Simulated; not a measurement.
# Ni4Na4P6, a composed functional: a self-consistent calculation at fixed positions

Program: an electronic-structure code (development build), plane waves with its own PAW datasets. The cell is a known structure type with other elements put in, then strained and with its atoms displaced. It was generated, and needn't be a real material.

## Input

Lengths are in Å, energies in eV and positions fractional. Keys for the starting density, mixing and convergence are left out.

```yaml
crystal:
  lattice:
    - [6.213296, 0.117359, 0.043103]
    - [0.120021, 6.215627, 0.117034]
    - [-2.868217, 0.047724, 5.560038]
  atoms:
    - { symbol: Ni, position: [0.330673, 0.109874, 0.078044] }
    - { symbol: Ni, position: [0.663625, 0.621643, 0.430827] }
    - { symbol: Ni, position: [0.645228, 0.89792, 0.911416] }
    - { symbol: Ni, position: [0.320332, 0.37293, 0.566306] }
    - { symbol: Na, position: [0.14434, 0.842611, 0.401613] }
    - { symbol: Na, position: [0.852792, 0.336833, 0.090563] }
    - { symbol: Na, position: [0.860619, 0.150461, 0.587386] }
    - { symbol: Na, position: [0.15788, 0.65701, 0.908197] }
    - { symbol: P, position: [0.363055, 0.427144, 0.250757] }
    - { symbol: P, position: [0.612172, 0.923254, 0.243187] }
    - { symbol: P, position: [0.6161, 0.580304, 0.76396] }
    - { symbol: P, position: [0.354074, 0.077783, 0.726617] }
    - { symbol: P, position: [0.991962, 0.999098, 0.000357] }
    - { symbol: P, position: [0.994526, 0.502462, 0.485872] }
kpoints:
  mp_grid: { grid: [3, 3, 3], shift: [0.0, 0.5, 0.5] }
magnetization:
  spin_polarized: false
scf:
  occupations: { method: fermi_dirac }
  lower_state_search: "off"
hamiltonian:
  pseudopotentials: { kind: paw }
  xc: { exchange: { pbe: 0.11, slater: 0.89 }, correlation: lyp }
basis:
  ecutwfc: 420
```

## Result

- Free energy: -33153.0942 eV per cell, -2368.0782 eV per atom (its zero depends on the PAW datasets)
- Energy extrapolated to zero smearing: -33152.9928 eV per cell
- Valence electrons: 138
- k-points at the start of the run: 14
- Spin: not polarised

Electrons near each atom are the smooth valence density's integral over a sphere (radii in Å: Ni 1.38, Na 1.40, P 1.39). The spheres may overlap, only waves up to 11 Å⁻¹ are summed, and the values aren't ionic charges.

| Atom | Electrons |
|---|---|
| Ni 1 | 18.50 |
| Ni 2 | 18.42 |
| Ni 3 | 18.57 |
| Ni 4 | 18.65 |
| Na 5 | 8.72 |
| Na 6 | 8.74 |
| Na 7 | 8.62 |
| Na 8 | 8.64 |
| P 9 | 4.87 |
| P 10 | 5.29 |
| P 11 | 4.74 |
| P 12 | 5.29 |
| P 13 | 4.98 |
| P 14 | 5.18 |

Long-wave Fourier components of the smooth valence density, as its integral over the cell times exp(-iG·r), in electrons:

| h k l | d, Å | Re | Im |
|---|---|---|---|
| 0 1 0 | 6.209 | 3.08 | -0.79 |
| 0 0 1 | 5.577 | -1.42 | -0.13 |
| 1 0 0 | 5.536 | -17.0 | -3.18 |
| 1 0 -1 | 5.312 | -0.66 | 0.95 |
| 1 1 0 | 4.241 | -21.2 | -2.50 |
| 0 1 1 | 4.227 | 32.1 | 1.21 |
| 0 1 -1 | 4.075 | 32.7 | -1.42 |
| 1 1 -1 | 4.064 | -2.06 | 0.43 |
| 1 -1 0 | 4.032 | 16.5 | 2.43 |
| 1 -1 -1 | 4.010 | -8.07 | 0.27 |
| 1 0 1 | 3.260 | -3.07 | -1.59 |
| 1 0 -2 | 3.123 | 18.7 | 1.31 |
| 0 2 0 | 3.105 | 4.42 | -0.90 |
| 2 0 -1 | 3.101 | 0.36 | -0.30 |

This state isn't known to be the ground state.
